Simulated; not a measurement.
# Be8S7N, r2SCAN: a self-consistent calculation at fixed positions

Program: an electronic-structure code (development build), plane waves with its own PAW datasets. The cell is a crystal's, with a point defect. It was generated, and needn't be a real material.

## Input

Lengths are in Å, energies in eV and positions fractional. Keys for the starting density, mixing and convergence are left out.

```yaml
crystal:
  lattice:
    - [0.0, 4.87330913, 4.87330913]
    - [4.87330913, 0.0, 4.87330913]
    - [4.87330913, 4.87330913, 0.0]
  atoms:
    - { symbol: Be, position: [0.0, 0.0, 0.0] }
    - { symbol: Be, position: [0.0, 0.0, 0.5] }
    - { symbol: Be, position: [0.0, 0.5, 0.0] }
    - { symbol: Be, position: [0.0, 0.5, 0.5] }
    - { symbol: Be, position: [0.5, 0.0, 0.0] }
    - { symbol: Be, position: [0.5, 0.0, 0.5] }
    - { symbol: Be, position: [0.5, 0.5, 0.0] }
    - { symbol: Be, position: [0.5, 0.5, 0.5] }
    - { symbol: S, position: [0.125, 0.125, 0.125] }
    - { symbol: S, position: [0.125, 0.125, 0.625] }
    - { symbol: S, position: [0.125, 0.625, 0.125] }
    - { symbol: S, position: [0.125, 0.625, 0.625] }
    - { symbol: S, position: [0.625, 0.125, 0.125] }
    - { symbol: S, position: [0.625, 0.125, 0.625] }
    - { symbol: S, position: [0.625, 0.625, 0.125] }
    - { symbol: "N", position: [0.625, 0.625, 0.625], spin: 1.0 }
kpoints:
  mp_grid: { grid: [3, 3, 3], shift: [0.0, 0.0, 0.0] }
magnetization:
  spin_polarized: true
scf:
  occupations: { method: fermi_dirac, width: 0.0516 }
hamiltonian:
  pseudopotentials: { kind: paw }
  xc: r2scan
basis:
  ecutwfc: 500
```

## Result

- Free energy: -7487.0419 eV per cell, -467.9401 eV per atom (its zero depends on the PAW datasets)
- Energy extrapolated to zero smearing: -7487.0342 eV per cell
- Valence electrons: 63
- k-points at the start of the run: 14 (the crystal's symmetry wasn't imposed)
- Spin: collinear
- Total spin moment of the cell: about 1.0 μB

Electrons near each atom are the smooth valence density's integral over a sphere (radii in Å: Be 1.31, S 1.32, N 1.02). The spheres may overlap, only waves up to 11 Å⁻¹ are summed, and the values aren't ionic charges. The spin moments are the program's own, from other spheres that don't overlap.

| Atom | Electrons | Spin moment, μB |
|---|---|---|
| Be 1 | 2.35 | 0.00 |
| Be 2 | 2.35 | 0.00 |
| Be 3 | 2.35 | 0.00 |
| Be 4 | 2.12 | 0.00 |
| Be 5 | 2.35 | 0.00 |
| Be 6 | 2.12 | 0.00 |
| Be 7 | 2.12 | 0.00 |
| Be 8 | 2.12 | 0.00 |
| S 9 | 5.61 | 0.00 |
| S 10 | 5.59 | 0.02 |
| S 11 | 5.60 | 0.01 |
| S 12 | 5.59 | 0.02 |
| S 13 | 5.59 | 0.02 |
| S 14 | 5.60 | 0.01 |
| S 15 | 5.59 | 0.02 |
| N 16 | 4.52 | 0.66 |

Long-wave Fourier components of the smooth valence density, as its integral over the cell times exp(-iG·r), in electrons:

| h k l | d, Å | Re | Im |
|---|---|---|---|
| 0 1 0 | 5.627 | 0.17 | -0.14 |
| 1 0 0 | 5.627 | 0.17 | -0.14 |
| 1 1 1 | 5.627 | -0.17 | -0.14 |
| 0 0 1 | 5.627 | 0.17 | -0.14 |
| 0 1 1 | 4.873 | 0.00 | 0.04 |
| 1 0 1 | 4.873 | 0.00 | -0.05 |
| 1 1 0 | 4.873 | 0.00 | 0.04 |
| 1 1 2 | 3.446 | -0.53 | 0.00 |
| 1 2 1 | 3.446 | -0.48 | 0.00 |
| 1 -1 0 | 3.446 | 0.53 | 0.00 |
| 2 1 1 | 3.446 | -0.53 | 0.00 |
| 0 1 -1 | 3.446 | 0.53 | 0.00 |
| 1 0 -1 | 3.446 | 0.48 | 0.00 |
| 0 1 2 | 2.939 | 0.57 | 0.48 |

This state isn't known to be the ground state.
